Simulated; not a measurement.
# Li2Ga6Fe4, PBE: a self-consistent calculation at fixed positions

Program: an electronic-structure code (development build), plane waves with its own PAW datasets. The cell is a known structure type with other elements put in, at an estimated volume. It was generated, and needn't be a real material.

## Input

Lengths are in Å, energies in eV and positions fractional. Keys for the starting density, mixing and convergence are left out.

```yaml
crystal:
  lattice:
    - [1.68768305, 2.92315295, 0.0]
    - [5.06304914, -2.92315295, 0.0]
    - [0.0, 0.0, 8.61621121]
  atoms:
    - { symbol: Li, position: [0.0, 0.0, 0.5] }
    - { symbol: Li, position: [0.5, 0.5, 0.5] }
    - { symbol: Ga, position: [0.0, 0.33333, 0.665] }
    - { symbol: Ga, position: [0.5, 0.83333, 0.665] }
    - { symbol: Ga, position: [0.0, 0.66667, 0.335] }
    - { symbol: Ga, position: [0.5, 0.16667, 0.335] }
    - { symbol: Ga, position: [0.0, 0.0, 0.0] }
    - { symbol: Ga, position: [0.5, 0.5, 0.0] }
    - { symbol: Fe, position: [0.0, 0.33333, 0.1647], spin: 4.0 }
    - { symbol: Fe, position: [0.5, 0.83333, 0.1647], spin: 4.0 }
    - { symbol: Fe, position: [0.0, 0.66667, 0.8353], spin: 4.0 }
    - { symbol: Fe, position: [0.5, 0.16667, 0.8353], spin: 4.0 }
kpoints:
  mp_grid: { grid: [5, 3, 2], shift: [0.0, 0.0, 0.5] }
magnetization:
  spin_polarized: true
scf:
  occupations: { method: fermi_dirac }
hamiltonian:
  pseudopotentials: { kind: paw }
  xc: pbe
basis:
  ecutwfc: 420
```

## Result

- Free energy: -41025.9132 eV per cell, -3418.8261 eV per atom (its zero depends on the PAW datasets)
- Energy extrapolated to zero smearing: -41025.7712 eV per cell
- Valence electrons: 148
- k-points at the start of the run: 9
- Spin: collinear
- Total spin moment of the cell: about 8.4 μB

Electrons near each atom are the smooth valence density's integral over a sphere (radii in Å: Li 1.40, Ga 1.40, Fe 1.40). The spheres may overlap, only waves up to 11 Å⁻¹ are summed, and the values aren't ionic charges. The spin moments are the program's own, from other spheres that don't overlap.

| Atom | Electrons | Spin moment, μB |
|---|---|---|
| Li 1 | 3.27 | 0.01 |
| Li 2 | 3.27 | 0.01 |
| Ga 3 | 12.15 | 0.00 |
| Ga 4 | 12.15 | 0.00 |
| Ga 5 | 12.15 | 0.00 |
| Ga 6 | 12.15 | 0.00 |
| Ga 7 | 12.44 | -0.06 |
| Ga 8 | 12.44 | -0.06 |
| Fe 9 | 15.76 | 2.08 |
| Fe 10 | 15.76 | 2.08 |
| Fe 11 | 15.76 | 2.08 |
| Fe 12 | 15.76 | 2.08 |

Long-wave Fourier components of the smooth valence density, as its integral over the cell times exp(-iG·r), in electrons:

| h k l | d, Å | Re | Im |
|---|---|---|---|
| 0 0 1 | 8.616 | 25.2 | 0.00 |
| 0 0 2 | 4.308 | -20.4 | 0.00 |
| 1 -1 0 | 2.923 | -18.9 | 0.00 |
| 1 1 0 | 2.923 | -18.9 | 0.00 |
| 0 2 0 | 2.923 | -18.9 | 0.00 |
| 0 0 3 | 2.872 | 4.94 | 0.00 |
| 1 -1 1 | 2.768 | 18.2 | 0.00 |
| 1 -1 -1 | 2.768 | 4.88 | 0.00 |
| 1 1 1 | 2.768 | 4.88 | 0.00 |
| 1 1 -1 | 2.768 | 18.2 | 0.00 |
| 0 2 1 | 2.768 | 18.2 | 0.00 |
| 0 2 -1 | 2.768 | 4.87 | 0.00 |
| 1 -1 2 | 2.419 | 90.3 | 0.00 |
| 1 -1 -2 | 2.419 | -17.9 | 0.00 |

This state isn't known to be the ground state.
